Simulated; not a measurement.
# GaMn3C, a composed functional: a self-consistent calculation at fixed positions

Program: an electronic-structure code (development build), plane waves with its own PAW datasets. The cell is strained, with displaced atoms. It was generated, and needn't be a real material.

## Input

Lengths are in Å, energies in eV and positions fractional. Keys for the starting density, mixing and convergence are left out.

```yaml
crystal:
  lattice:
    - [3.95355, -0.018577, -0.067284]
    - [-0.018577, 4.068332, 0.050024]
    - [-0.067284, 0.050024, 3.883549]
  atoms:
    - { symbol: Ga, position: [0.975614, 0.98729, 0.017976] }
    - { symbol: Mn, position: [0.936014, 0.506008, 0.498531] }
    - { symbol: Mn, position: [0.497269, 0.017662, 0.568483] }
    - { symbol: Mn, position: [0.43969, 0.549874, 0.989938] }
    - { symbol: C, position: [0.481873, 0.522814, 0.48782] }
kpoints:
  mp_grid: { grid: [5, 5, 5], shift: [0.5, 0.0, 0.0] }
magnetization:
  spin_polarized: false
scf:
  occupations: { method: fermi_dirac, width: 0.1484 }
  lower_state_search: "off"
hamiltonian:
  pseudopotentials: { kind: paw }
  xc: { exchange: r2scan, correlation: pbesol }
basis:
  ecutwfc: 500
```

## Result

- Free energy: -15768.8723 eV per cell, -3153.7745 eV per atom (its zero depends on the PAW datasets)
- Energy extrapolated to zero smearing: -15768.6123 eV per cell
- Valence electrons: 62
- k-points at the start of the run: 63
- Spin: not polarised

Electrons near each atom are the smooth valence density's integral over a sphere (radii in Å: Ga 1.40, Mn 1.40, C 1.06). The spheres may overlap, only waves up to 11 Å⁻¹ are summed, and the values aren't ionic charges.

| Atom | Electrons |
|---|---|
| Ga 1 | 12.08 |
| Mn 2 | 14.95 |
| Mn 3 | 14.76 |
| Mn 4 | 15.00 |
| C 5 | 4.21 |

Long-wave Fourier components of the smooth valence density, as its integral over the cell times exp(-iG·r), in electrons:

| h k l | d, Å | Re | Im |
|---|---|---|---|
| 0 1 0 | 4.067 | -4.14 | 4.14 |
| 1 0 0 | 3.952 | -4.79 | 1.34 |
| 0 0 1 | 3.881 | -3.51 | 4.27 |
| 1 -1 0 | 2.846 | -0.41 | 2.07 |
| 0 1 1 | 2.843 | 2.72 | 7.03 |
| 1 1 0 | 2.822 | 1.45 | -0.03 |
| 1 0 -1 | 2.817 | 0.95 | -0.25 |
| 0 1 -1 | 2.773 | 1.96 | 1.24 |
| 1 0 1 | 2.723 | 1.84 | -11.4 |
| 1 -1 -1 | 2.343 | 28.2 | 14.5 |
| 1 1 -1 | 2.290 | 30.0 | 8.58 |
| 1 1 1 | 2.275 | 29.4 | 0.80 |
| 1 -1 1 | 2.251 | 27.5 | 6.05 |
| 0 2 0 | 2.034 | 29.3 | -5.95 |

This state isn't known to be the ground state.
